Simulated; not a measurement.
# Cs2MoCl6Dy, r2SCAN: a self-consistent calculation at fixed positions

Program: an electronic-structure code (development build), plane waves with its own PAW datasets. The cell is a known structure type with other elements put in, at an estimated volume. It was generated, and needn't be a real material.

## Input

Lengths are in Å, energies in eV and positions fractional. Keys for the starting density, mixing and convergence are left out.

```yaml
crystal:
  lattice:
    - [0.0, 5.28677, 5.28677]
    - [5.28677, 0.0, 5.28677]
    - [5.28677, 5.28677, 0.0]
  atoms:
    - { symbol: Cs, position: [0.75, 0.75, 0.75] }
    - { symbol: Cs, position: [0.25, 0.25, 0.25] }
    - { symbol: Mo, position: [0.5, 0.5, 0.5], spin: 2.0 }
    - { symbol: Cl, position: [0.26496, 0.73504, 0.73504] }
    - { symbol: Cl, position: [0.73504, 0.26496, 0.73504] }
    - { symbol: Cl, position: [0.73504, 0.26496, 0.26496] }
    - { symbol: Cl, position: [0.26496, 0.73504, 0.26496] }
    - { symbol: Cl, position: [0.73504, 0.73504, 0.26496] }
    - { symbol: Cl, position: [0.26496, 0.26496, 0.73504] }
    - { symbol: Dy, position: [0.0, 0.0, 0.0], spin: 5.0 }
kpoints:
  mp_grid: { grid: [3, 3, 3], shift: [0.0, 0.0, 0.0] }
magnetization:
  spin_polarized: true
scf:
  occupations: { method: fermi_dirac, width: 0.0746 }
hamiltonian:
  pseudopotentials: { kind: paw }
  xc: r2scan
basis:
  ecutwfc: 500
```

## Result

- Free energy: -33477.5594 eV per cell, -3347.7559 eV per atom (its zero depends on the PAW datasets)
- Energy extrapolated to zero smearing: -33477.5241 eV per cell
- Valence electrons: 94
- k-points at the start of the run: 14 (the crystal's symmetry wasn't imposed)
- Spin: collinear
- Total spin moment of the cell: about 6.0 μB

Electrons near each atom are the smooth valence density's integral over a sphere (radii in Å: Cs 1.40, Mo 1.40, Cl 1.28, Dy 1.40). The spheres may overlap, only waves up to 11 Å⁻¹ are summed, and the values aren't ionic charges. The spin moments are the program's own, from other spheres that don't overlap.

| Atom | Electrons | Spin moment, μB |
|---|---|---|
| Cs 1 | 6.67 | 0.00 |
| Cs 2 | 6.67 | 0.00 |
| Mo 3 | 12.55 | 1.22 |
| Cl 4 | 6.29 | 0.01 |
| Cl 5 | 6.29 | 0.01 |
| Cl 6 | 6.29 | 0.01 |
| Cl 7 | 6.29 | 0.01 |
| Cl 8 | 6.29 | 0.01 |
| Cl 9 | 6.29 | 0.01 |
| Dy 10 | 17.81 | 4.22 |

Long-wave Fourier components of the smooth valence density, as its integral over the cell times exp(-iG·r), in electrons:

| h k l | d, Å | Re | Im |
|---|---|---|---|
| 0 0 1 | 6.105 | 2.06 | 0.00 |
| 0 1 0 | 6.105 | 2.08 | 0.00 |
| 1 0 0 | 6.105 | 2.08 | 0.00 |
| 1 1 1 | 6.105 | 2.06 | 0.00 |
| 0 1 1 | 5.287 | 27.4 | 0.00 |
| 1 0 1 | 5.287 | 27.4 | 0.00 |
| 1 1 0 | 5.287 | 27.3 | 0.00 |
| 0 1 -1 | 3.738 | 23.5 | 0.00 |
| 1 0 -1 | 3.738 | 23.5 | 0.00 |
| 1 1 2 | 3.738 | 23.6 | 0.00 |
| 1 2 1 | 3.738 | 23.5 | 0.00 |
| 1 -1 0 | 3.738 | 23.4 | 0.00 |
| 2 1 1 | 3.738 | 23.5 | 0.00 |
| 0 1 2 | 3.188 | 5.70 | 0.00 |

This state isn't known to be the ground state. An open f shell has many self-consistent states, and a run often ends in a higher one.
